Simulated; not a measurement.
# Ir2Ti2O6, PBE: a self-consistent calculation at fixed positions

Program: an electronic-structure code (development build), plane waves with its own PAW datasets. The cell is a known structure type with other elements put in, at an estimated volume. It was generated, and needn't be a real material.

## Input

Lengths are in Å, energies in eV and positions fractional. Keys for the starting density, mixing and convergence are left out.

```yaml
crystal:
  lattice:
    - [2.375008, -1.654981, -4.238049]
    - [0.0, 2.894749, -4.238049]
    - [3.170391, 1.654981, 4.238049]
  atoms:
    - { symbol: Ir, position: [0.353, 0.353, 0.059] }
    - { symbol: Ir, position: [0.647, 0.647, 0.941] }
    - { symbol: Ti, position: [0.142, 0.142, 0.426] }
    - { symbol: Ti, position: [0.858, 0.858, 0.574] }
    - { symbol: O, position: [0.555, 0.945, 0.75] }
    - { symbol: O, position: [0.25, 0.555, 0.75] }
    - { symbol: O, position: [0.945, 0.25, 0.75] }
    - { symbol: O, position: [0.445, 0.055, 0.25] }
    - { symbol: O, position: [0.75, 0.445, 0.25] }
    - { symbol: O, position: [0.055, 0.75, 0.25] }
kpoints:
  mp_grid: { grid: [4, 4, 4], shift: [0.0, 0.0, 0.0] }
magnetization:
  spin_polarized: false
scf:
  occupations: { method: fermi_dirac }
  lower_state_search: "off"
hamiltonian:
  pseudopotentials: { kind: paw }
  xc: pbe
basis:
  ecutwfc: 420
```

## Result

- Free energy: -32274.5745 eV per cell, -3227.4574 eV per atom (its zero depends on the PAW datasets)
- Energy extrapolated to zero smearing: -32274.4773 eV per cell
- Valence electrons: 94
- k-points at the start of the run: 14
- Spin: not polarised

Electrons near each atom are the smooth valence density's integral over a sphere (radii in Å: Ir 1.40, Ti 1.40, O 0.95). The spheres may overlap, only waves up to 11 Å⁻¹ are summed, and the values aren't ionic charges.

| Atom | Electrons |
|---|---|
| Ir 1 | 16.37 |
| Ir 2 | 16.37 |
| Ti 3 | 11.51 |
| Ti 4 | 11.51 |
| O 5 | 5.76 |
| O 6 | 5.76 |
| O 7 | 5.76 |
| O 8 | 5.76 |
| O 9 | 5.76 |
| O 10 | 5.76 |

Long-wave Fourier components of the smooth valence density, as its integral over the cell times exp(-iG·r), in electrons:

| h k l | d, Å | Re | Im |
|---|---|---|---|
| 0 0 1 | 4.687 | 8.01 | 0.00 |
| 0 1 0 | 4.238 | -4.07 | 0.00 |
| 1 0 0 | 4.238 | -4.07 | 0.00 |
| 1 1 -1 | 4.238 | -4.07 | 0.00 |
| 0 1 -1 | 3.757 | -13.2 | 0.00 |
| 1 1 0 | 3.757 | -13.2 | 0.00 |
| 1 0 -1 | 3.757 | -13.2 | 0.00 |
| 1 0 1 | 2.757 | -25.1 | 0.00 |
| 1 1 -2 | 2.757 | -25.1 | 0.00 |
| 0 1 1 | 2.757 | -25.1 | 0.00 |
| 1 2 -1 | 2.566 | 18.0 | 0.00 |
| 1 -1 0 | 2.566 | 18.0 | 0.00 |
| 2 1 -1 | 2.566 | 18.0 | 0.00 |
| 0 1 -2 | 2.377 | -1.55 | 0.00 |

This state isn't known to be the ground state.
